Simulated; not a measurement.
# CoSc3C4, r2SCAN: a self-consistent calculation at fixed positions

Program: an electronic-structure code (development build), plane waves with its own PAW datasets. The cell is strained, with displaced atoms. It was generated, and needn't be a real material.

## Input

Lengths are in Å, energies in eV and positions fractional. Keys for the starting density, mixing and convergence are left out.

```yaml
crystal:
  lattice:
    - [-0.10076, 4.167376, -0.053113]
    - [3.461755, -0.078185, -0.009982]
    - [1.698137, 2.117423, -5.983856]
  atoms:
    - { symbol: Co, position: [0.018665, 0.494114, 0.024807] }
    - { symbol: Sc, position: [0.458647, 0.956942, 0.99063] }
    - { symbol: Sc, position: [0.783145, 0.840216, 0.385712] }
    - { symbol: Sc, position: [0.188255, 0.207333, 0.608694] }
    - { symbol: C, position: [0.41224, 0.602724, 0.76743] }
    - { symbol: C, position: [0.768297, 0.602735, 0.766511] }
    - { symbol: C, position: [0.551767, 0.370238, 0.255581] }
    - { symbol: C, position: [0.222764, 0.371057, 0.254854] }
kpoints:
  mp_grid: { grid: [5, 5, 3], shift: [0.5, 0.5, 0.5] }
magnetization:
  spin_polarized: false
scf:
  occupations: { method: fermi_dirac }
  lower_state_search: "off"
hamiltonian:
  pseudopotentials: { kind: paw }
  xc: r2scan
basis:
  ecutwfc: 500
```

## Result

- Free energy: -12562.8139 eV per cell, -1570.3517 eV per atom (its zero depends on the PAW datasets)
- Energy extrapolated to zero smearing: -12562.7793 eV per cell
- Valence electrons: 66
- k-points at the start of the run: 38
- Spin: not polarised

Electrons near each atom are the smooth valence density's integral over a sphere (radii in Å: Co 1.39, Sc 1.40, C 1.06). The spheres may overlap, only waves up to 11 Å⁻¹ are summed, and the values aren't ionic charges.

| Atom | Electrons |
|---|---|
| Co 1 | 17.75 |
| Sc 2 | 10.16 |
| Sc 3 | 9.94 |
| Sc 4 | 10.00 |
| C 5 | 4.27 |
| C 6 | 4.06 |
| C 7 | 4.35 |
| C 8 | 4.37 |

Long-wave Fourier components of the smooth valence density, as its integral over the cell times exp(-iG·r), in electrons:

| h k l | d, Å | Re | Im |
|---|---|---|---|
| 0 0 1 | 5.951 | 11.0 | -2.12 |
| 1 0 1 | 3.961 | 8.92 | -5.31 |
| 1 0 0 | 3.899 | 6.79 | -3.81 |
| 0 1 1 | 3.327 | -10.1 | 3.27 |
| 0 1 0 | 3.315 | -8.90 | -0.15 |
| 0 0 2 | 2.975 | 11.1 | -1.74 |
| 1 0 2 | 2.909 | -2.21 | -8.98 |
| 1 0 -1 | 2.837 | -1.53 | -1.44 |
| 1 -1 0 | 2.724 | -2.33 | 4.62 |
| 0 1 2 | 2.616 | -9.44 | 6.13 |
| 1 1 1 | 2.601 | -0.96 | -0.54 |
| 0 1 -1 | 2.598 | -10.5 | 1.45 |
| 1 -1 1 | 2.487 | -23.4 | 1.13 |
| 1 -1 -1 | 2.466 | -24.7 | -1.19 |

This state isn't known to be the ground state.
